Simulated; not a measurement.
# Tb2Ge2, PBE: a self-consistent calculation at fixed positions

Program: an electronic-structure code (development build), plane waves with its own PAW datasets. The cell matches entry 1539234 of the Crystallography Open Database, at 0.961 times its volume per atom.

## Input

Lengths are in Å, energies in eV and positions fractional. Keys for the starting density, mixing and convergence are left out.

```yaml
crystal:
  lattice:
    - [2.11192985, 5.2656135, 0.0]
    - [2.11192985, -5.2656135, 0.0]
    - [0.0, 0.0, -3.86789096]
  atoms:
    - { symbol: Tb, position: [0.1413, 0.8587, 0.75], spin: 6, spin_axis: [0.62354, 0.78089, -0.03746] }
    - { symbol: Tb, position: [0.8587, 0.1413, 0.25], spin: 6, spin_axis: [0.39906, 0.73753, -0.5448] }
    - { symbol: Ge, position: [0.422, 0.578, 0.75] }
    - { symbol: Ge, position: [0.578, 0.422, 0.25] }
kpoints:
  mp_grid: { grid: [5, 5, 5], shift: [0.5, 0.5, 0.5] }
magnetization:
  noncollinear: true
  spin_orbit: false
scf:
  occupations: { method: fermi_dirac, width: 0.0209 }
hamiltonian:
  pseudopotentials: { kind: paw }
  xc: pbe
basis:
  ecutwfc: 420
```

## Result

- Free energy: -28480.5192 eV per cell, -7120.1298 eV per atom (its zero depends on the PAW datasets)
- Energy extrapolated to zero smearing: -28480.5146 eV per cell
- Valence electrons: 66
- k-points at the start of the run: 27
- Spin: spinor wavefunctions
- Total spin moment of the cell: about (6.4, 9.4, -3.6) μB

Electrons near each atom are the smooth valence density's integral over a sphere (radii in Å: Tb 1.40, Ge 1.40). The spheres may overlap, only waves up to 11 Å⁻¹ are summed, and the values aren't ionic charges. The spin moments are the program's own, under a smooth weight round each atom that overlaps its neighbours', so an atom can show some of a neighbour's spin and they needn't add up to the total.

| Atom | Electrons | Spin moment (x, y, z), μB |
|---|---|---|
| Tb 1 | 16.83 | 3.02, 4.49, -1.72 |
| Tb 2 | 16.83 | 3.03, 4.49, -1.72 |
| Ge 3 | 13.20 | -0.01, -0.02, 0.01 |
| Ge 4 | 13.20 | -0.01, -0.02, 0.01 |

Long-wave Fourier components of the smooth valence density, as its integral over the cell times exp(-iG·r), in electrons:

| h k l | d, Å | Re | Im |
|---|---|---|---|
| 1 -1 0 | 5.266 | 7.18 | 0.00 |
| 0 1 0 | 3.920 | -2.13 | 0.00 |
| 1 0 0 | 3.920 | -2.13 | 0.00 |
| 1 -1 1 | 3.117 | 6.66 | 0.00 |
| 1 -1 -1 | 3.117 | -6.66 | 0.00 |
| 0 1 1 | 2.753 | -25.3 | 0.00 |
| 0 1 -1 | 2.753 | 25.3 | 0.00 |
| 1 0 1 | 2.753 | 25.3 | 0.00 |
| 1 0 -1 | 2.753 | -25.3 | 0.00 |
| 2 -1 0 | 2.700 | -20.4 | 0.00 |
| 1 -2 0 | 2.700 | -20.4 | 0.00 |
| 2 -2 0 | 2.633 | -25.8 | 0.00 |
| 2 -1 1 | 2.214 | 23.6 | 0.00 |
| 2 -1 -1 | 2.214 | -23.6 | 0.00 |

This state isn't known to be the ground state. An open f shell has many self-consistent states, and a run often ends in a higher one.
